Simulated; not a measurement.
# HgSe2, CAM-B3LYP: a self-consistent calculation at fixed positions

Program: an electronic-structure code (development build), plane waves with its own PAW datasets. The system is an isolated atom, molecule or cluster in a periodic box.

## Input

Lengths are in Å, energies in eV and positions fractional. Keys for the starting density, mixing and convergence are left out.

```yaml
crystal:
  lattice:
    - [11.528259, 0.0, 0.0]
    - [0.0, 10.694135, 0.0]
    - [0.0, 0.0, 12.861563]
  atoms:
    - { symbol: Hg, position: [0.51479566, 0.572331313, 0.472253346] }
    - { symbol: Se, position: [0.603275175, 0.494417874, 0.644401971] }
    - { symbol: Se, position: [0.396724825, 0.427668687, 0.355598029] }
kpoints:
  mp_grid: { grid: [1, 1, 1], shift: [0, 0, 0] }
magnetization:
  spin_polarized: false
scf:
  occupations: { method: fermi_dirac }
hamiltonian:
  pseudopotentials: { kind: paw }
  xc: cam_b3lyp
basis:
  ecutwfc: 420
```

## Result

- Free energy: -24805.9203 eV per cell, -8268.6401 eV per atom (its zero depends on the PAW datasets)
- Valence electrons: 52
- k-points at the start of the run: 1
- Spin: not polarised

Electrons near each atom are the smooth valence density's integral over a sphere (radii in Å: Hg 1.40, Se 1.40). The spheres may overlap, only waves up to 11 Å⁻¹ are summed, and the values aren't ionic charges.

| Atom | Electrons |
|---|---|
| Hg 1 | 18.47 |
| Se 2 | 14.64 |
| Se 3 | 14.66 |

Long-wave Fourier components of the smooth valence density, as its integral over the cell times exp(-iG·r), in electrons:

| h k l | d, Å | Re | Im |
|---|---|---|---|
| 0 0 1 | 12.862 | -38.3 | -3.31 |
| 1 0 0 | 11.528 | -43.8 | 1.75 |
| 0 1 0 | 10.694 | -46.5 | 0.90 |
| 1 0 1 | 8.585 | 19.0 | 1.50 |
| 1 0 -1 | 8.585 | 47.1 | -4.88 |
| 0 1 1 | 8.223 | 30.6 | -1.80 |
| 0 1 -1 | 8.223 | 37.5 | -5.16 |
| 1 1 0 | 7.840 | 34.8 | -4.69 |
| 1 -1 0 | 7.840 | 43.5 | -0.14 |
| 1 1 1 | 6.694 | -11.1 | 7.75 |
| 1 1 -1 | 6.694 | -41.7 | 4.68 |
| 1 -1 1 | 6.694 | -21.8 | -7.42 |
| 1 -1 -1 | 6.694 | -42.7 | 3.01 |
| 0 0 2 | 6.431 | 9.62 | 5.98 |

A later search on this cell and these settings reached a state 56 meV per atom lower, so the state above isn't the ground state.
